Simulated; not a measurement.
# Se4Co2Au, r2SCAN: a self-consistent calculation at fixed positions

Program: an electronic-structure code (development build), plane waves with its own PAW datasets. The cell is a known structure type with other elements put in, then strained and with its atoms displaced. It was generated, and needn't be a real material.

## Input

Lengths are in Å, energies in eV and positions fractional. Keys for the starting density, mixing and convergence are left out.

```yaml
crystal:
  lattice:
    - [0.013087, 3.578964, 0.032931]
    - [6.058501, -1.767394, -0.033971]
    - [2.954251, -0.039186, -5.389185]
  atoms:
    - { symbol: Se, position: [0.127069, 0.234709, 0.554948] }
    - { symbol: Se, position: [0.895077, 0.770217, 0.455106] }
    - { symbol: Se, position: [0.626674, 0.274903, 0.017295] }
    - { symbol: Se, position: [0.352743, 0.736154, 0.978839] }
    - { symbol: Co, position: [0.736334, 0.469798, 0.287051] }
    - { symbol: Co, position: [0.257536, 0.539637, 0.720386] }
    - { symbol: Au, position: [0.013167, 0.006858, 0.992956] }
kpoints:
  mp_grid: { grid: [5, 4, 4], shift: [0.0, 0.5, 0.0] }
magnetization:
  spin_polarized: false
scf:
  occupations: { method: cold, width: 0.0364 }
  lower_state_search: "off"
hamiltonian:
  pseudopotentials: { kind: paw }
  xc: r2scan
basis:
  ecutwfc: 500
```

## Result

- Free energy: -45338.2913 eV per cell, -6476.8988 eV per atom (its zero depends on the PAW datasets)
- Energy extrapolated to zero smearing: -45338.2911 eV per cell
- Valence electrons: 117
- k-points at the start of the run: 40
- Spin: not polarised

Electrons near each atom are the smooth valence density's integral over a sphere (radii in Å: Se 1.40, Co 1.39, Au 1.40). The spheres may overlap, only waves up to 11 Å⁻¹ are summed, and the values aren't ionic charges.

| Atom | Electrons |
|---|---|
| Se 1 | 15.30 |
| Se 2 | 15.24 |
| Se 3 | 15.33 |
| Se 4 | 15.35 |
| Co 5 | 16.82 |
| Co 6 | 16.91 |
| Au 7 | 18.38 |

Long-wave Fourier components of the smooth valence density, as its integral over the cell times exp(-iG·r), in electrons:

| h k l | d, Å | Re | Im |
|---|---|---|---|
| 0 0 1 | 5.380 | 10.8 | 2.03 |
| 0 1 0 | 5.309 | -14.1 | 0.26 |
| 0 1 1 | 5.257 | 14.5 | -0.08 |
| 1 0 0 | 3.407 | 13.2 | -3.29 |
| 1 -1 0 | 3.376 | 10.4 | -3.20 |
| 1 -1 -1 | 3.109 | 13.6 | -0.03 |
| 0 1 -1 | 3.103 | 13.5 | -1.26 |
| 1 0 1 | 3.076 | 13.9 | -0.39 |
| 0 1 2 | 3.072 | 18.2 | -0.43 |
| 0 2 1 | 3.032 | 18.8 | -1.15 |
| 1 0 -1 | 2.715 | -45.9 | -2.43 |
| 0 0 2 | 2.690 | 24.7 | 1.40 |
| 1 -1 1 | 2.662 | -44.9 | -0.65 |
| 1 1 1 | 2.661 | 20.7 | -1.18 |

This state isn't known to be the ground state.
